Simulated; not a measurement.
# Li3BrO, PBE: a self-consistent calculation at fixed positions

Program: an electronic-structure code (development build), plane waves with its own PAW datasets. The cell is strained, with displaced atoms. It was generated, and needn't be a real material.

## Input

Lengths are in Å, energies in eV and positions fractional. Keys for the starting density, mixing and convergence are left out.

```yaml
crystal:
  lattice:
    - [4.058115, -0.01999, -0.032896]
    - [-0.01999, 3.975904, -0.007101]
    - [-0.032896, -0.007101, 3.921019]
  atoms:
    - { symbol: Li, position: [0.507349, 0.015395, 0.006891] }
    - { symbol: Li, position: [0.006092, 0.489157, 0.015531] }
    - { symbol: Li, position: [0.993083, 0.016037, 0.511482] }
    - { symbol: Br, position: [0.502152, 0.528299, 0.500546] }
    - { symbol: O, position: [0.002138, 0.001207, 0.003279] }
kpoints:
  mp_grid: { grid: [5, 5, 5], shift: [0.0, 0.5, 0.5] }
magnetization:
  spin_polarized: false
scf:
  occupations: { method: fermi_dirac }
  lower_state_search: "off"
hamiltonian:
  pseudopotentials: { kind: paw }
  xc: pbe
basis:
  ecutwfc: 420
```

## Result

- Free energy: -3970.6459 eV per cell, -794.1292 eV per atom (its zero depends on the PAW datasets)
- Energy extrapolated to zero smearing: -3970.6459 eV per cell
- Valence electrons: 22
- k-points at the start of the run: 63
- Spin: not polarised

Electrons near each atom are the smooth valence density's integral over a sphere (radii in Å: Li 1.40, Br 1.40, O 0.95). The spheres may overlap, only waves up to 11 Å⁻¹ are summed, and the values aren't ionic charges.

| Atom | Electrons |
|---|---|
| Li 1 | 3.06 |
| Li 2 | 3.16 |
| Li 3 | 3.22 |
| Br 4 | 6.16 |
| O 5 | 5.67 |

Long-wave Fourier components of the smooth valence density, as its integral over the cell times exp(-iG·r), in electrons:

| h k l | d, Å | Re | Im |
|---|---|---|---|
| 1 0 0 | 4.058 | 3.21 | 0.10 |
| 0 1 0 | 3.976 | 3.30 | 0.15 |
| 0 0 1 | 3.921 | 3.26 | -0.24 |
| 1 -1 0 | 2.854 | 5.27 | 0.77 |
| 1 0 -1 | 2.843 | 5.29 | -0.09 |
| 1 1 0 | 2.826 | 5.19 | -0.49 |
| 0 1 -1 | 2.797 | 5.12 | -0.73 |
| 1 0 1 | 2.796 | 5.12 | -0.22 |
| 0 1 1 | 2.786 | 5.07 | -0.46 |
| 1 -1 -1 | 2.317 | -2.66 | -0.67 |
| 1 1 -1 | 2.308 | -2.67 | 0.19 |
| 1 -1 1 | 2.298 | -2.64 | -0.11 |
| 1 1 1 | 2.277 | -2.60 | 0.73 |
| 2 0 0 | 2.029 | 8.37 | -0.22 |

This state isn't known to be the ground state.
